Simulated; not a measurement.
# Hf2Ge4, PBE: a self-consistent calculation at fixed positions

Program: an electronic-structure code (development build), plane waves with its own PAW datasets. The cell is strained, with displaced atoms. It was generated, and needn't be a real material.

## Input

Lengths are in Å, energies in eV and positions fractional. Keys for the starting density, mixing and convergence are left out.

```yaml
crystal:
  lattice:
    - [3.727307, -0.052942, -0.110871]
    - [1.967749, -7.2644, 0.098943]
    - [0.109836, 0.077782, -3.726413]
  atoms:
    - { symbol: Hf, position: [0.094758, 0.796491, 0.730524] }
    - { symbol: Hf, position: [0.847912, 0.209559, 0.257242] }
    - { symbol: Ge, position: [0.750195, 0.496324, 0.765458] }
    - { symbol: Ge, position: [0.239203, 0.495181, 0.25566] }
    - { symbol: Ge, position: [0.455573, 0.106123, 0.769898] }
    - { symbol: Ge, position: [0.57933, 0.874919, 0.27423] }
kpoints:
  mp_grid: { grid: [5, 3, 5], shift: [0.5, 0.5, 0.0] }
magnetization:
  spin_polarized: false
scf:
  occupations: { method: fermi_dirac }
  lower_state_search: "off"
hamiltonian:
  pseudopotentials: { kind: paw }
  xc: pbe
basis:
  ecutwfc: 420
```

## Result

- Free energy: -48624.5595 eV per cell, -8104.0933 eV per atom (its zero depends on the PAW datasets)
- Energy extrapolated to zero smearing: -48624.5339 eV per cell
- Valence electrons: 108
- k-points at the start of the run: 38
- Spin: not polarised

Electrons near each atom are the smooth valence density's integral over a sphere (radii in Å: Hf 1.40, Ge 1.40). The spheres may overlap, only waves up to 11 Å⁻¹ are summed, and the values aren't ionic charges.

| Atom | Electrons |
|---|---|
| Hf 1 | 24.21 |
| Hf 2 | 24.20 |
| Ge 3 | 13.21 |
| Ge 4 | 13.25 |
| Ge 5 | 13.40 |
| Ge 6 | 13.40 |

Long-wave Fourier components of the smooth valence density, as its integral over the cell times exp(-iG·r), in electrons:

| h k l | d, Å | Re | Im |
|---|---|---|---|
| 0 1 0 | 7.231 | 6.34 | 0.21 |
| 0 0 1 | 3.719 | -2.96 | -0.13 |
| 1 1 0 | 3.631 | 12.4 | 6.41 |
| 0 2 0 | 3.615 | -9.45 | 2.71 |
| 1 0 0 | 3.578 | 8.31 | 7.14 |
| 0 1 -1 | 3.367 | 20.7 | -4.85 |
| 0 1 1 | 3.250 | -23.4 | -1.73 |
| 1 2 0 | 2.990 | -17.0 | -1.22 |
| 1 -1 0 | 2.903 | -24.9 | -1.87 |
| 1 0 1 | 2.671 | 8.78 | 3.31 |
| 1 1 1 | 2.662 | -5.49 | -2.67 |
| 0 2 -1 | 2.651 | 1.74 | -5.96 |
| 1 1 -1 | 2.538 | 1.53 | -0.07 |
| 0 2 1 | 2.538 | 4.38 | -0.37 |

This state isn't known to be the ground state.
